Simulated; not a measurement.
# Cr4V2P4, r2SCAN: a self-consistent calculation at fixed positions

Program: an electronic-structure code (development build), plane waves with its own PAW datasets. The cell is a known structure type with other elements put in, at an estimated volume. It was generated, and needn't be a real material.

## Input

Lengths are in Å, energies in eV and positions fractional. Keys for the starting density, mixing and convergence are left out.

```yaml
crystal:
  lattice:
    - [3.235098, 0.0, 0.0]
    - [1.617549, -5.261851, 0.0]
    - [0.0, 0.0, -7.933584]
  atoms:
    - { symbol: Cr, position: [0.142, 0.716, 0.931] }
    - { symbol: Cr, position: [0.858, 0.284, 0.431] }
    - { symbol: Cr, position: [0.858, 0.284, 0.069] }
    - { symbol: Cr, position: [0.142, 0.716, 0.569] }
    - { symbol: V, position: [0.406, 0.188, 0.75] }
    - { symbol: V, position: [0.594, 0.812, 0.25] }
    - { symbol: P, position: [0.755, 0.49, 0.75] }
    - { symbol: P, position: [0.245, 0.51, 0.25] }
    - { symbol: P, position: [0.5, 0.0, 0.0] }
    - { symbol: P, position: [0.5, 0.0, 0.5] }
kpoints:
  mp_grid: { grid: [6, 4, 3], shift: [0.5, 0.5, 0.0] }
magnetization:
  spin_polarized: false
scf:
  occupations: { method: methfessel_paxton, width: 0.2385 }
  lower_state_search: "off"
hamiltonian:
  pseudopotentials: { kind: paw }
  xc: r2scan
basis:
  ecutwfc: 500
```

## Result

- Free energy: -22402.2595 eV per cell, -2240.2259 eV per atom (its zero depends on the PAW datasets)
- Energy extrapolated to zero smearing: -22402.2628 eV per cell
- Valence electrons: 102
- k-points at the start of the run: 24
- Spin: not polarised

Electrons near each atom are the smooth valence density's integral over a sphere (radii in Å: Cr 1.40, V 1.40, P 1.39). The spheres may overlap, only waves up to 11 Å⁻¹ are summed, and the values aren't ionic charges.

| Atom | Electrons |
|---|---|
| Cr 1 | 13.60 |
| Cr 2 | 13.60 |
| Cr 3 | 13.60 |
| Cr 4 | 13.60 |
| V 5 | 12.74 |
| V 6 | 12.74 |
| P 7 | 5.09 |
| P 8 | 5.09 |
| P 9 | 5.54 |
| P 10 | 5.54 |

Long-wave Fourier components of the smooth valence density, as its integral over the cell times exp(-iG·r), in electrons:

| h k l | d, Å | Re | Im |
|---|---|---|---|
| 0 1 0 | 5.262 | -1.79 | 0.00 |
| 0 1 1 | 4.385 | 0.85 | 0.00 |
| 0 1 -1 | 4.385 | -0.85 | 0.00 |
| 0 0 2 | 3.967 | 8.54 | 0.00 |
| 0 1 2 | 3.167 | -3.93 | 0.00 |
| 0 1 -2 | 3.167 | -3.93 | 0.00 |
| 1 0 0 | 3.092 | 6.12 | 0.00 |
| 1 1 0 | 3.092 | 6.12 | 0.00 |
| 1 0 1 | 2.881 | 17.8 | 0.00 |
| 1 0 -1 | 2.881 | -17.8 | 0.00 |
| 1 1 1 | 2.881 | -17.8 | 0.00 |
| 1 1 -1 | 2.881 | 17.8 | 0.00 |
| 0 2 0 | 2.631 | -36.8 | 0.00 |
| 0 2 1 | 2.497 | 15.3 | 0.00 |

This state isn't known to be the ground state.
